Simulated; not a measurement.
# Fe2AlB2, r2SCAN: a self-consistent calculation at fixed positions

Program: an electronic-structure code (development build), plane waves with its own PAW datasets. The cell is strained, with displaced atoms. It was generated, and needn't be a real material.

## Input

Lengths are in Å, energies in eV and positions fractional. Keys for the starting density, mixing and convergence are left out.

```yaml
crystal:
  lattice:
    - [2.963919, 0.092304, -0.026848]
    - [1.308216, -5.401013, -0.168438]
    - [0.026247, -0.08051, -2.883718]
  atoms:
    - { symbol: Fe, position: [0.142499, 0.70282, 0.995421] }
    - { symbol: Fe, position: [0.848299, 0.297273, 0.008494] }
    - { symbol: Al, position: [0.497954, 0.001624, 0.500587] }
    - { symbol: B, position: [0.699059, 0.584382, 0.502164] }
    - { symbol: B, position: [0.285999, 0.402996, 0.495628] }
kpoints:
  mp_grid: { grid: [6, 4, 6], shift: [0.5, 0.5, 0.5] }
magnetization:
  spin_polarized: false
scf:
  occupations: { method: cold, width: 0.02 }
  lower_state_search: "off"
hamiltonian:
  pseudopotentials: { kind: paw }
  xc: r2scan
basis:
  ecutwfc: 500
```

## Result

- Free energy: -9825.6777 eV per cell, -1965.1355 eV per atom (its zero depends on the PAW datasets)
- Energy extrapolated to zero smearing: -9825.6777 eV per cell
- Valence electrons: 41
- k-points at the start of the run: 72
- Spin: not polarised

Electrons near each atom are the smooth valence density's integral over a sphere (radii in Å: Fe 1.40, Al 1.40, B 1.15). The spheres may overlap, only waves up to 11 Å⁻¹ are summed, and the values aren't ionic charges.

| Atom | Electrons |
|---|---|
| Fe 1 | 16.42 |
| Fe 2 | 16.53 |
| Al 3 | 2.55 |
| B 4 | 3.40 |
| B 5 | 3.42 |

Long-wave Fourier components of the smooth valence density, as its integral over the cell times exp(-iG·r), in electrons:

| h k l | d, Å | Re | Im |
|---|---|---|---|
| 0 1 0 | 5.433 | -10.5 | -0.18 |
| 1 0 0 | 2.902 | 12.4 | 0.35 |
| 0 0 1 | 2.880 | 19.5 | -0.30 |
| 1 1 0 | 2.810 | 11.9 | 0.30 |
| 0 2 0 | 2.716 | -16.6 | 0.09 |
| 0 1 1 | 2.607 | -5.40 | 0.18 |
| 0 1 -1 | 2.486 | -3.60 | 0.00 |
| 1 -1 0 | 2.367 | -17.1 | -0.53 |
| 1 2 0 | 2.223 | -16.3 | -0.34 |
| 1 0 1 | 2.050 | 11.1 | 0.20 |
| 1 1 1 | 2.047 | 9.73 | 0.18 |
| 1 0 -1 | 2.039 | 9.92 | 0.42 |
| 0 2 1 | 2.035 | -14.0 | 0.14 |
| 1 1 -1 | 1.977 | 10.3 | 0.43 |

This state isn't known to be the ground state.
